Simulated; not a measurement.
# Fe6Re4Si6, PBE: a self-consistent calculation at fixed positions

Program: an electronic-structure code (development build), plane waves with its own PAW datasets. The cell is a known structure type with other elements put in, then strained and with its atoms displaced. It was generated, and needn't be a real material.

## Input

Lengths are in Å, energies in eV and positions fractional. Keys for the starting density, mixing and convergence are left out.

```yaml
crystal:
  lattice:
    - [4.864804, -0.244528, 0.223725]
    - [-1.61557, 6.288881, -0.212081]
    - [-1.716647, -1.985635, 6.801774]
  atoms:
    - { symbol: Fe, position: [0.014302, 0.28556, 0.402931] }
    - { symbol: Fe, position: [0.956222, 0.695752, 0.588603] }
    - { symbol: Fe, position: [0.127121, 0.31851, 0.058333] }
    - { symbol: Fe, position: [0.880917, 0.686217, 0.939978] }
    - { symbol: Fe, position: [0.357226, 0.018575, 0.231903] }
    - { symbol: Fe, position: [0.628787, 0.967167, 0.763287] }
    - { symbol: Re, position: [0.067053, 0.651906, 0.272625] }
    - { symbol: Re, position: [0.93616, 0.345422, 0.729555] }
    - { symbol: Re, position: [0.418752, 0.676149, 0.047244] }
    - { symbol: Re, position: [0.592691, 0.336004, 0.957168] }
    - { symbol: Si, position: [0.284992, 0.05415, 0.533701] }
    - { symbol: Si, position: [0.712493, 0.950999, 0.466836] }
    - { symbol: Si, position: [0.548774, 0.415743, 0.3494] }
    - { symbol: Si, position: [0.462691, 0.590218, 0.654373] }
    - { symbol: Si, position: [0.809478, 0.018077, 0.117235] }
    - { symbol: Si, position: [0.190776, 0.983658, 0.887428] }
kpoints:
  mp_grid: { grid: [4, 3, 3], shift: [0.0, 0.5, 0.5] }
magnetization:
  spin_polarized: false
scf:
  occupations: { method: fermi_dirac }
  lower_state_search: "off"
hamiltonian:
  pseudopotentials: { kind: paw }
  xc: pbe
basis:
  ecutwfc: 420
```

## Result

- Free energy: -74168.9652 eV per cell, -4635.5603 eV per atom (its zero depends on the PAW datasets)
- Energy extrapolated to zero smearing: -74168.7227 eV per cell
- Valence electrons: 180
- k-points at the start of the run: 19
- Spin: not polarised

Electrons near each atom are the smooth valence density's integral over a sphere (radii in Å: Fe 1.40, Re 1.40, Si 1.40). The spheres may overlap, only waves up to 11 Å⁻¹ are summed, and the values aren't ionic charges.

| Atom | Electrons |
|---|---|
| Fe 1 | 16.26 |
| Fe 2 | 16.26 |
| Fe 3 | 16.67 |
| Fe 4 | 16.72 |
| Fe 5 | 16.46 |
| Fe 6 | 16.39 |
| Re 7 | 13.83 |
| Re 8 | 13.83 |
| Re 9 | 14.07 |
| Re 10 | 14.03 |
| Si 11 | 3.70 |
| Si 12 | 3.77 |
| Si 13 | 3.64 |
| Si 14 | 3.67 |
| Si 15 | 4.12 |
| Si 16 | 4.01 |

Long-wave Fourier components of the smooth valence density, as its integral over the cell times exp(-iG·r), in electrons:

| h k l | d, Å | Re | Im |
|---|---|---|---|
| 0 0 1 | 6.826 | 22.7 | -0.82 |
| 0 1 0 | 5.901 | -11.5 | 1.31 |
| 0 1 -1 | 5.352 | -3.51 | 1.19 |
| 1 0 0 | 4.484 | 26.0 | 1.87 |
| 1 -1 0 | 4.404 | -23.0 | 0.15 |
| 1 0 -1 | 4.316 | 15.1 | -1.26 |
| 0 1 1 | 3.909 | -14.4 | -0.32 |
| 1 -1 -1 | 3.759 | 12.4 | -0.71 |
| 1 -1 1 | 3.645 | 6.67 | 0.78 |
| 0 1 -2 | 3.450 | -38.9 | -0.20 |
| 0 0 2 | 3.413 | 3.54 | -0.22 |
| 1 0 1 | 3.357 | -53.4 | -3.19 |
| 1 1 -1 | 3.261 | 15.2 | 3.35 |
| 1 0 -2 | 3.154 | 22.4 | -0.48 |

This state isn't known to be the ground state.
